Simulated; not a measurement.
# Ge4Ce2Ag4, PBE: a self-consistent calculation at fixed positions

Program: an electronic-structure code (development build), plane waves with its own PAW datasets. The cell is a slab in vacuum. It was generated, and needn't be a real material.

## Input

Lengths are in Å, energies in eV and positions fractional. Keys for the starting density, mixing and convergence are left out.

```yaml
crystal:
  lattice:
    - [4.153677, 0.0, 0.0]
    - [-1.675291, -5.69045, 0.0]
    - [0.0, 0.0, 16.681327]
  atoms:
    - { symbol: Ge, position: [0.493514, 0.934277, 0.173926] }
    - { symbol: Ge, position: [0.638076, 0.172345, 0.407026] }
    - { symbol: Ge, position: [0.68848, 0.355677, 0.116825] }
    - { symbol: Ge, position: [0.848152, 0.595253, 0.352951] }
    - { symbol: Ce, position: [0.02406, 0.034026, 0.028646] }
    - { symbol: Ce, position: [0.171888, 0.268123, 0.263308] }
    - { symbol: Ag, position: [0.310996, 0.5893, 0.087873] }
    - { symbol: Ag, position: [0.45681, 0.831028, 0.319655] }
    - { symbol: Ag, position: [0.882366, 0.697289, 0.202061] }
    - { symbol: Ag, position: [0.033042, 0.940332, 0.438693] }
kpoints:
  mp_grid: { grid: [5, 3, 1], shift: [0.5, 0.5, 0.0] }
magnetization:
  spin_polarized: false
scf:
  occupations: { method: fermi_dirac }
  lower_state_search: "off"
hamiltonian:
  pseudopotentials: { kind: paw }
  xc: pbe
basis:
  ecutwfc: 420
```

## Result

- Free energy: -60692.3106 eV per cell, -6069.2311 eV per atom (its zero depends on the PAW datasets)
- Energy extrapolated to zero smearing: -60692.0042 eV per cell
- Valence electrons: 156
- k-points at the start of the run: 8
- Spin: not polarised

Electrons near each atom are the smooth valence density's integral over a sphere (radii in Å: Ge 1.40, Ce 1.40, Ag 1.40). The spheres may overlap, only waves up to 11 Å⁻¹ are summed, and the values aren't ionic charges.

| Atom | Electrons |
|---|---|
| Ge 1 | 13.30 |
| Ge 2 | 13.06 |
| Ge 3 | 13.23 |
| Ge 4 | 13.18 |
| Ce 5 | 9.31 |
| Ce 6 | 9.34 |
| Ag 7 | 18.32 |
| Ag 8 | 18.43 |
| Ag 9 | 18.45 |
| Ag 10 | 18.19 |

Long-wave Fourier components of the smooth valence density, as its integral over the cell times exp(-iG·r), in electrons:

| h k l | d, Å | Re | Im |
|---|---|---|---|
| 0 0 1 | 16.681 | 3.32 | -105 |
| 0 0 2 | 8.341 | -10.5 | -1.15 |
| 0 1 0 | 5.690 | 10.8 | 26.0 |
| 0 0 3 | 5.560 | -1.17 | -38.4 |
| 0 1 1 | 5.386 | 1.30 | -1.84 |
| 0 1 -1 | 5.386 | -45.5 | 0.62 |
| 0 1 2 | 4.701 | 9.26 | 5.48 |
| 0 1 -2 | 4.701 | 9.74 | -39.0 |
| 0 0 4 | 4.170 | -26.2 | 5.53 |
| 1 0 0 | 3.985 | -0.88 | 9.63 |
| 0 1 3 | 3.977 | -10.6 | 0.21 |
| 0 1 -3 | 3.977 | 6.56 | 1.14 |
| 1 0 1 | 3.876 | 1.07 | -2.65 |
| 1 0 -1 | 3.876 | -18.8 | -16.8 |

This state isn't known to be the ground state.
